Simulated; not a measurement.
# Ti2Pr2Ge2, PBE: a self-consistent calculation at fixed positions

Program: an electronic-structure code (development build), plane waves with its own PAW datasets. The cell is strained, with displaced atoms. It was generated, and needn't be a real material.

## Input

Lengths are in Å, energies in eV and positions fractional. Keys for the starting density, mixing and convergence are left out.

```yaml
crystal:
  lattice:
    - [4.240008, 0.024227, 0.002979]
    - [0.024227, 4.202374, 0.010357]
    - [0.005696, 0.019804, 8.076853]
  atoms:
    - { symbol: Ti, position: [0.822324, 0.271413, 0.023057], spin: 1.0 }
    - { symbol: Ti, position: [0.231068, 0.769837, 0.004876], spin: 1.0 }
    - { symbol: Pr, position: [0.255255, 0.27684, 0.662112], spin: 2.0 }
    - { symbol: Pr, position: [0.795997, 0.724149, 0.331529], spin: 2.0 }
    - { symbol: Ge, position: [0.227063, 0.232197, 0.236341] }
    - { symbol: Ge, position: [0.725773, 0.721739, 0.780068] }
kpoints:
  mp_grid: { grid: [4, 4, 3], shift: [0.0, 0.5, 0.0] }
magnetization:
  spin_polarized: true
scf:
  occupations: { method: fermi_dirac }
hamiltonian:
  pseudopotentials: { kind: paw }
  xc: pbe
basis:
  ecutwfc: 420
```

## Result

- Free energy: -27461.1379 eV per cell, -4576.8563 eV per atom (its zero depends on the PAW datasets)
- Energy extrapolated to zero smearing: -27460.8694 eV per cell
- Valence electrons: 78
- k-points at the start of the run: 24
- Spin: collinear
- Total spin moment of the cell: about 6.2 μB

Electrons near each atom are the smooth valence density's integral over a sphere (radii in Å: Ti 1.40, Pr 1.40, Ge 1.40). The spheres may overlap, only waves up to 11 Å⁻¹ are summed, and the values aren't ionic charges. The spin moments are the program's own, from other spheres that don't overlap.

| Atom | Electrons | Spin moment, μB |
|---|---|---|
| Ti 1 | 10.90 | 0.35 |
| Ti 2 | 10.81 | 0.38 |
| Pr 3 | 10.42 | 2.19 |
| Pr 4 | 10.48 | 2.16 |
| Ge 5 | 13.20 | -0.03 |
| Ge 6 | 13.05 | -0.04 |

Long-wave Fourier components of the smooth valence density, as its integral over the cell times exp(-iG·r), in electrons:

| h k l | d, Å | Re | Im |
|---|---|---|---|
| 0 0 1 | 8.077 | 14.1 | -2.36 |
| 1 0 0 | 4.240 | 7.17 | -1.21 |
| 0 1 0 | 4.202 | -3.56 | -0.09 |
| 0 0 2 | 4.038 | -12.0 | -1.15 |
| 1 0 1 | 3.756 | -4.37 | -5.26 |
| 1 0 -1 | 3.752 | 11.8 | 6.47 |
| 0 1 1 | 3.735 | -8.93 | -1.58 |
| 0 1 -1 | 3.720 | 10.7 | 4.42 |
| 1 1 0 | 3.002 | -16.4 | -7.90 |
| 1 -1 0 | 2.968 | 16.0 | -1.06 |
| 1 0 2 | 2.926 | -9.73 | -0.97 |
| 1 0 -2 | 2.922 | 16.0 | -0.37 |
| 0 1 2 | 2.919 | -14.5 | -0.02 |
| 0 1 -2 | 2.905 | 17.1 | 1.07 |

This state isn't known to be the ground state. An open f shell has many self-consistent states, and a run often ends in a higher one.
